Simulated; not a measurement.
# Se4Er2Rb2, a composed functional: a self-consistent calculation at fixed positions

Program: an electronic-structure code (development build), plane waves with its own PAW datasets. The cell is a slab in vacuum. It was generated, and needn't be a real material.

## Input

Lengths are in Å, energies in eV and positions fractional. Keys for the starting density, mixing and convergence are left out.

```yaml
crystal:
  lattice:
    - [4.240339, 0.0, 0.0]
    - [-0.38815, -8.25544, 0.0]
    - [0.0, 0.0, 18.978497]
  atoms:
    - { symbol: Se, position: [0.124099, 0.587247, 0.126833] }
    - { symbol: Se, position: [0.599886, 0.448514, 0.314715] }
    - { symbol: Se, position: [0.623844, 0.206608, 0.141701] }
    - { symbol: Se, position: [0.137282, 0.050931, 0.325238] }
    - { symbol: Er, position: [0.601942, 0.464353, 0.040101] }
    - { symbol: Er, position: [0.111062, 0.317795, 0.226366] }
    - { symbol: Rb, position: [0.112968, 0.964504, 0.043325] }
    - { symbol: Rb, position: [0.593665, 0.817567, 0.231379] }
kpoints:
  mp_grid: { grid: [4, 2, 1], shift: [0.5, 0.5, 0.0] }
magnetization:
  spin_polarized: false
scf:
  occupations: { method: fermi_dirac }
hamiltonian:
  pseudopotentials: { kind: paw }
  xc: { exchange: r2scan, correlation: pbesol }
basis:
  ecutwfc: 500
```

## Result

- Free energy: -52730.0855 eV per cell, -6591.2607 eV per atom (its zero depends on the PAW datasets)
- Energy extrapolated to zero smearing: -52729.6605 eV per cell
- Valence electrons: 126
- k-points at the start of the run: 4
- Spin: not polarised

Electrons near each atom are the smooth valence density's integral over a sphere (radii in Å: Se 1.40, Er 1.40, Rb 1.40). The spheres may overlap, only waves up to 11 Å⁻¹ are summed, and the values aren't ionic charges.

| Atom | Electrons |
|---|---|
| Se 1 | 15.13 |
| Se 2 | 14.88 |
| Se 3 | 15.17 |
| Se 4 | 14.79 |
| Er 5 | 19.90 |
| Er 6 | 19.84 |
| Rb 7 | 7.46 |
| Rb 8 | 7.48 |

Long-wave Fourier components of the smooth valence density, as the integral over the cell of the density times exp(-iG·r), in electrons:

| h k l | d, Å | Re | Im |
|---|---|---|---|
| 0 0 1 | 18.979 | 40.9 | -90.4 |
| 0 0 2 | 9.489 | -25.9 | -29.1 |
| 0 1 0 | 8.255 | -26.4 | -30.7 |
| 0 1 1 | 7.570 | -46.2 | 10.2 |
| 0 1 -1 | 7.570 | 6.08 | -18.6 |
| 0 0 3 | 6.326 | 12.4 | -3.99 |
| 0 1 2 | 6.228 | -8.98 | 33.7 |
| 0 1 -2 | 6.228 | -1.03 | -0.25 |
| 0 1 3 | 5.021 | 8.39 | 8.64 |
| 0 1 -3 | 5.021 | -9.16 | -5.92 |
| 0 0 4 | 4.745 | 1.70 | -28.3 |
| 1 0 0 | 4.236 | -3.14 | -3.63 |
| 1 0 1 | 4.134 | -14.1 | 2.69 |
| 1 0 -1 | 4.134 | 0.60 | 9.02 |

This state isn't known to be the ground state. Spin polarisation was switched off, and a magnetic state may lie much lower.
